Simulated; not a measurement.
# Rb2KF6V, r2SCAN +U: a self-consistent calculation at fixed positions

Program: an electronic-structure code (development build), plane waves with its own PAW datasets. The cell is strained, with displaced atoms. It was generated, and needn't be a real material.

## Input

Lengths are in Å, energies in eV and positions fractional. Keys for the starting density, mixing and convergence are left out.

```yaml
crystal:
  lattice:
    - [-0.019885, 4.372529, 4.348255]
    - [4.35119, 0.003975, 4.324395]
    - [4.348506, 4.345985, 0.006659]
  atoms:
    - { symbol: Rb, position: [0.250387, 0.246, 0.26157] }
    - { symbol: Rb, position: [0.754878, 0.748538, 0.747192] }
    - { symbol: K, position: [0.489539, 0.51067, 0.507341] }
    - { symbol: F, position: [0.787306, 0.217043, 0.216722] }
    - { symbol: F, position: [0.221404, 0.77642, 0.215974] }
    - { symbol: F, position: [0.22046, 0.782422, 0.778768] }
    - { symbol: F, position: [0.769961, 0.224734, 0.78741] }
    - { symbol: F, position: [0.219032, 0.217921, 0.771115] }
    - { symbol: F, position: [0.784838, 0.787782, 0.223988] }
    - { symbol: V, position: [0.001523, 0.002275, 0.994598] }
kpoints:
  mp_grid: { grid: [4, 4, 4], shift: [0.5, 0.0, 0.0] }
magnetization:
  spin_polarized: false
scf:
  occupations: { method: cold, width: 0.155 }
  lower_state_search: "off"
hamiltonian:
  pseudopotentials: { kind: paw }
  xc: r2scan
  hubbard:
    projectors: all-electron-ortho-atomic
    sites: [{ species: V, l: d, u_eff: 6.72 }]
basis:
  ecutwfc: 500
```

## Result

- Free energy: -15883.1664 eV per cell, -1588.3166 eV per atom (its zero depends on the PAW datasets)
- Energy extrapolated to zero smearing: -15883.1664 eV per cell
- Valence electrons: 82
- k-points at the start of the run: 32
- Spin: not polarised

Electrons near each atom are the smooth valence density's integral over a sphere (radii in Å: Rb 1.40, K 1.40, F 0.96, V 1.40). The spheres may overlap, only waves up to 11 Å⁻¹ are summed, and the values aren't ionic charges.

| Atom | Electrons |
|---|---|
| Rb 1 | 7.45 |
| Rb 2 | 7.45 |
| K 3 | 7.97 |
| F 4 | 6.78 |
| F 5 | 6.78 |
| F 6 | 6.79 |
| F 7 | 6.79 |
| F 8 | 6.79 |
| F 9 | 6.79 |
| V 10 | 13.30 |

Eigenvalues of the Hubbard occupation matrices (for one spin):

- V 10 3d: 0.08 0.08 0.16 0.20 0.99

Long-wave Fourier components of the smooth valence density, as its integral over the cell times exp(-iG·r), in electrons:

| h k l | d, Å | Re | Im |
|---|---|---|---|
| 1 0 0 | 5.050 | 11.1 | -0.60 |
| 1 1 1 | 5.019 | 12.6 | 0.38 |
| 0 1 0 | 5.013 | 11.2 | 0.26 |
| 0 0 1 | 5.009 | 10.3 | 0.71 |
| 0 1 1 | 4.360 | 18.2 | -0.82 |
| 1 0 1 | 4.357 | 18.1 | 0.61 |
| 1 1 0 | 4.333 | 18.7 | 0.11 |
| 1 -1 0 | 3.090 | 12.3 | 0.44 |
| 2 1 1 | 3.083 | 12.9 | -0.81 |
| 1 0 -1 | 3.079 | 12.5 | 1.43 |
| 1 1 2 | 3.074 | 12.4 | -0.66 |
| 1 2 1 | 3.067 | 12.9 | -0.21 |
| 0 1 -1 | 3.062 | 12.4 | 0.01 |
| 2 0 1 | 2.636 | 2.79 | -0.61 |

This state isn't known to be the ground state.
